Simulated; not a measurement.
# Cr4O6, r2SCAN +U: a self-consistent calculation at fixed positions

Program: an electronic-structure code (development build), plane waves with its own PAW datasets. The cell is strained, with displaced atoms. It was generated, and needn't be a real material.

## Input

Lengths are in Å, energies in eV and positions fractional. Keys for the starting density, mixing and convergence are left out.

```yaml
crystal:
  lattice:
    - [5.24255226, -0.00073264, -0.00207776]
    - [3.00640045, 4.29476408, 0.00838115]
    - [3.00519692, 1.57411164, 4.01302025]
  atoms:
    - { symbol: Cr, position: [0.08127563, 0.12102265, 0.1049836], spin: 3.0 }
    - { symbol: Cr, position: [0.38226087, 0.37290899, 0.43794386], spin: -3.0 }
    - { symbol: Cr, position: [0.90431163, 0.88914523, 0.90480177], spin: 3.0 }
    - { symbol: Cr, position: [0.57519934, 0.5874853, 0.6365894], spin: -3.0 }
    - { symbol: O, position: [0.70198343, 0.78490886, 0.24417726], spin: 0.0 }
    - { symbol: O, position: [0.2577367, 0.69989429, 0.77146839], spin: 0.0 }
    - { symbol: O, position: [0.79558367, 0.2291137, 0.72149852], spin: 0.0 }
    - { symbol: O, position: [0.28346841, 0.19865496, 0.78102359], spin: 0.0 }
    - { symbol: O, position: [0.75497392, 0.29336769, 0.1876828], spin: 0.0 }
    - { symbol: O, position: [0.21451777, 0.73809467, 0.30830258], spin: 0.0 }
kpoints:
  mp_grid: { grid: [5, 5, 5], shift: [0.5, 0.5, 0.0] }
magnetization:
  spin_polarized: true
scf:
  occupations: { method: fermi_dirac }
hamiltonian:
  pseudopotentials: { kind: paw }
  xc: r2scan
  hubbard:
    projectors: all-electron-ortho-atomic
    sites: [{ species: Cr, l: d, u_eff: 2.51 }]
basis:
  ecutwfc: 500
```

## Result

- Free energy: -16893.2251 eV per cell, -1689.3225 eV per atom (its zero depends on the PAW datasets)
- Energy extrapolated to zero smearing: -16893.1899 eV per cell
- Valence electrons: 92
- k-points at the start of the run: 63
- Spin: collinear
- Total spin moment of the cell: about -2.0 μB

Electrons near each atom are the smooth valence density's integral over a sphere (radii in Å: Cr 1.40, O 0.95). The spheres may overlap, only waves up to 11 Å⁻¹ are summed, and the values aren't ionic charges. The spin moments are the program's own, from other spheres that don't overlap.

| Atom | Electrons | Spin moment, μB |
|---|---|---|
| Cr 1 | 19.96 | 0.22 |
| Cr 2 | 18.69 | -1.23 |
| Cr 3 | 19.77 | 0.88 |
| Cr 4 | 19.30 | -0.83 |
| O 5 | 6.52 | -0.03 |
| O 6 | 7.35 | 0.00 |
| O 7 | 6.80 | -0.03 |
| O 8 | 7.18 | 0.03 |
| O 9 | 6.84 | 0.01 |
| O 10 | 6.41 | 0.01 |

Long-wave Fourier components of the smooth valence density, as its integral over the cell times exp(-iG·r), in electrons:

| h k l | d, Å | Re | Im |
|---|---|---|---|
| 1 1 1 | 4.438 | -2.01 | 0.33 |
| 0 0 1 | 4.011 | 1.49 | 3.95 |
| 1 0 0 | 4.005 | 0.70 | -1.72 |
| 0 1 0 | 3.995 | -0.56 | -2.46 |
| 0 1 1 | 3.558 | 19.3 | -2.56 |
| 1 1 0 | 3.549 | 20.7 | 1.11 |
| 1 0 1 | 3.546 | 23.4 | 1.12 |
| 1 1 2 | 2.613 | -35.1 | 2.13 |
| 2 1 1 | 2.606 | -34.3 | -2.00 |
| 1 2 1 | 2.605 | -36.6 | -2.22 |
| 1 0 -1 | 2.429 | 23.3 | 7.81 |
| 1 -1 0 | 2.421 | 24.3 | 2.80 |
| 0 1 -1 | 2.421 | 23.6 | 2.56 |
| 1 2 2 | 2.252 | -1.48 | -0.01 |

A later search on this cell and these settings reached a state 22 meV per atom lower, so the state above isn't the ground state.
